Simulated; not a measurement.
# O8Ni4Na4, PBE: a self-consistent calculation at fixed positions

Program: an electronic-structure code (development build), plane waves with its own PAW datasets. The cell is a slab in vacuum. It was generated, and needn't be a real material.

## Input

Lengths are in Å, energies in eV and positions fractional. Keys for the starting density, mixing and convergence are left out.

```yaml
crystal:
  lattice:
    - [5.466616, 0.0, 0.0]
    - [0.021075, 3.028666, 0.0]
    - [0.0, 0.0, 21.649112]
  atoms:
    - { symbol: O, position: [0.198968, 0.691965, 0.020805] }
    - { symbol: O, position: [0.991573, 0.202875, 0.14018] }
    - { symbol: O, position: [0.871823, 0.716944, 0.24498] }
    - { symbol: O, position: [0.795246, 0.317567, 0.36248] }
    - { symbol: O, position: [0.716402, 0.140823, 0.019537] }
    - { symbol: O, position: [0.623209, 0.651586, 0.151121] }
    - { symbol: O, position: [0.499888, 0.284015, 0.246594] }
    - { symbol: O, position: [0.353399, 0.761478, 0.358688] }
    - { symbol: Ni, position: [0.91696, 0.710629, 0.086939] }
    - { symbol: Ni, position: [0.747751, 0.200246, 0.183485] }
    - { symbol: Ni, position: [0.666987, 0.783861, 0.320914] }
    - { symbol: Ni, position: [0.468656, 0.281137, 0.422307] }
    - { symbol: Na, position: [0.379543, 0.182427, 0.082297] }
    - { symbol: Na, position: [0.251043, 0.731258, 0.195423] }
    - { symbol: Na, position: [0.085714, 0.298666, 0.308991] }
    - { symbol: Na, position: [0.001677, 0.705858, 0.422349] }
kpoints:
  mp_grid: { grid: [4, 6, 1], shift: [0.5, 0.0, 0.0] }
magnetization:
  spin_polarized: false
scf:
  occupations: { method: fermi_dirac }
  lower_state_search: "off"
hamiltonian:
  pseudopotentials: { kind: paw }
  xc: pbe
basis:
  ecutwfc: 420
```

## Result

- Free energy: -33830.1674 eV per cell, -2114.3855 eV per atom (its zero depends on the PAW datasets)
- Energy extrapolated to zero smearing: -33829.8995 eV per cell
- Valence electrons: 156
- k-points at the start of the run: 12
- Spin: not polarised

Electrons near each atom are the smooth valence density's integral over a sphere (radii in Å: O 0.95, Ni 1.38, Na 1.40). The spheres may overlap, only waves up to 11 Å⁻¹ are summed, and the values aren't ionic charges.

| Atom | Electrons |
|---|---|
| O 1 | 5.30 |
| O 2 | 5.83 |
| O 3 | 5.58 |
| O 4 | 5.71 |
| O 5 | 5.23 |
| O 6 | 5.76 |
| O 7 | 5.52 |
| O 8 | 5.57 |
| Ni 9 | 17.68 |
| Ni 10 | 19.63 |
| Ni 11 | 18.18 |
| Ni 12 | 17.23 |
| Na 13 | 8.54 |
| Na 14 | 8.61 |
| Na 15 | 8.80 |
| Na 16 | 8.49 |

Long-wave Fourier components of the smooth valence density, as its integral over the cell times exp(-iG·r), in electrons:

| h k l | d, Å | Re | Im |
|---|---|---|---|
| 0 0 1 | 21.649 | 10.6 | -107 |
| 0 0 2 | 10.825 | -14.2 | -3.41 |
| 0 0 3 | 7.216 | 6.49 | -35.8 |
| 1 0 0 | 5.466 | -2.77 | 26.7 |
| 0 0 4 | 5.412 | -24.0 | -0.19 |
| 1 0 1 | 5.300 | 41.8 | 8.93 |
| 1 0 -1 | 5.300 | -6.05 | 3.83 |
| 1 0 2 | 4.880 | 9.08 | -34.9 |
| 1 0 -2 | 4.880 | -4.98 | 2.59 |
| 1 0 3 | 4.357 | -8.37 | -3.98 |
| 1 0 -3 | 4.357 | 1.34 | -0.54 |
| 0 0 5 | 4.330 | 10.4 | -1.23 |
| 1 0 4 | 3.846 | 1.24 | -18.7 |
| 1 0 -4 | 3.846 | -4.39 | 4.86 |

This state isn't known to be the ground state.
